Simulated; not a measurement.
# Hg2Sn2Cu4S8, PBE: a self-consistent calculation at fixed positions

Program: an electronic-structure code (development build), plane waves with its own PAW datasets. The cell is disordered. It was generated, and needn't be a real material.

## Input

Lengths are in Å, energies in eV and positions fractional. Keys for the starting density, mixing and convergence are left out.

```yaml
crystal:
  lattice:
    - [7.668957, -0.269553, -0.374006]
    - [-0.134926, 6.589068, -0.520916]
    - [-0.331233, -0.004867, 6.804276]
  atoms:
    - { symbol: Hg, position: [0.062204, 0.736411, 0.304849] }
    - { symbol: Hg, position: [0.645879, 0.726451, 0.630582] }
    - { symbol: Sn, position: [0.312272, 0.948264, 0.63924] }
    - { symbol: Sn, position: [0.826983, 0.063594, 0.178122] }
    - { symbol: Cu, position: [0.861116, 0.344743, 0.782612] }
    - { symbol: Cu, position: [0.35086, 0.019177, 0.218022] }
    - { symbol: Cu, position: [0.633754, 0.656161, 0.105451] }
    - { symbol: Cu, position: [0.533387, 0.238171, 0.932702] }
    - { symbol: S, position: [0.934473, 0.752869, 0.911914] }
    - { symbol: S, position: [0.12958, 0.575495, 0.662913] }
    - { symbol: S, position: [0.175278, 0.214258, 0.922517] }
    - { symbol: S, position: [0.627883, 0.11654, 0.507283] }
    - { symbol: S, position: [0.273891, 0.594217, 0.021949] }
    - { symbol: S, position: [0.803524, 0.441647, 0.39401] }
    - { symbol: S, position: [0.115476, 0.315847, 0.354753] }
    - { symbol: S, position: [0.40712, 0.391436, 0.579799] }
kpoints:
  mp_grid: { grid: [3, 3, 3], shift: [0.5, 0.5, 0.5] }
magnetization:
  spin_polarized: false
scf:
  occupations: { method: fermi_dirac }
  lower_state_search: "off"
hamiltonian:
  pseudopotentials: { kind: paw }
  xc: pbe
basis:
  ecutwfc: 420
```

## Result

- Free energy: -73384.3783 eV per cell, -4586.5236 eV per atom (its zero depends on the PAW datasets)
- Energy extrapolated to zero smearing: -73384.2473 eV per cell
- Valence electrons: 192
- k-points at the start of the run: 14
- Spin: not polarised

Electrons near each atom are the smooth valence density's integral over a sphere (radii in Å: Hg 1.40, Sn 1.40, Cu 1.40, S 1.32). The spheres may overlap, only waves up to 11 Å⁻¹ are summed, and the values aren't ionic charges.

| Atom | Electrons |
|---|---|
| Hg 1 | 18.56 |
| Hg 2 | 18.49 |
| Sn 3 | 12.06 |
| Sn 4 | 12.04 |
| Cu 5 | 18.04 |
| Cu 6 | 18.02 |
| Cu 7 | 17.99 |
| Cu 8 | 18.06 |
| S 9 | 5.12 |
| S 10 | 5.11 |
| S 11 | 5.05 |
| S 12 | 5.12 |
| S 13 | 5.03 |
| S 14 | 5.14 |
| S 15 | 5.08 |
| S 16 | 5.08 |

Long-wave Fourier components of the smooth valence density, as its integral over the cell times exp(-iG·r), in electrons:

| h k l | d, Å | Re | Im |
|---|---|---|---|
| 1 0 0 | 7.633 | -14.3 | 14.4 |
| 0 0 1 | 6.756 | 11.4 | -4.89 |
| 0 1 0 | 6.579 | 3.34 | 7.12 |
| 1 0 -1 | 5.335 | 3.43 | 19.0 |
| 1 -1 0 | 5.137 | -14.1 | -28.0 |
| 0 1 -1 | 4.925 | -21.7 | 2.90 |
| 1 1 0 | 4.843 | -13.5 | -17.5 |
| 1 0 1 | 4.822 | -25.7 | 1.58 |
| 0 1 1 | 4.527 | 18.2 | -38.3 |
| 1 1 -1 | 4.195 | -6.23 | 8.68 |
| 1 -1 -1 | 4.095 | 17.1 | 1.77 |
| 1 -1 1 | 4.084 | -1.07 | -12.6 |
| 2 0 0 | 3.816 | -4.78 | -5.61 |
| 1 1 1 | 3.720 | 19.9 | 6.15 |

This state isn't known to be the ground state.
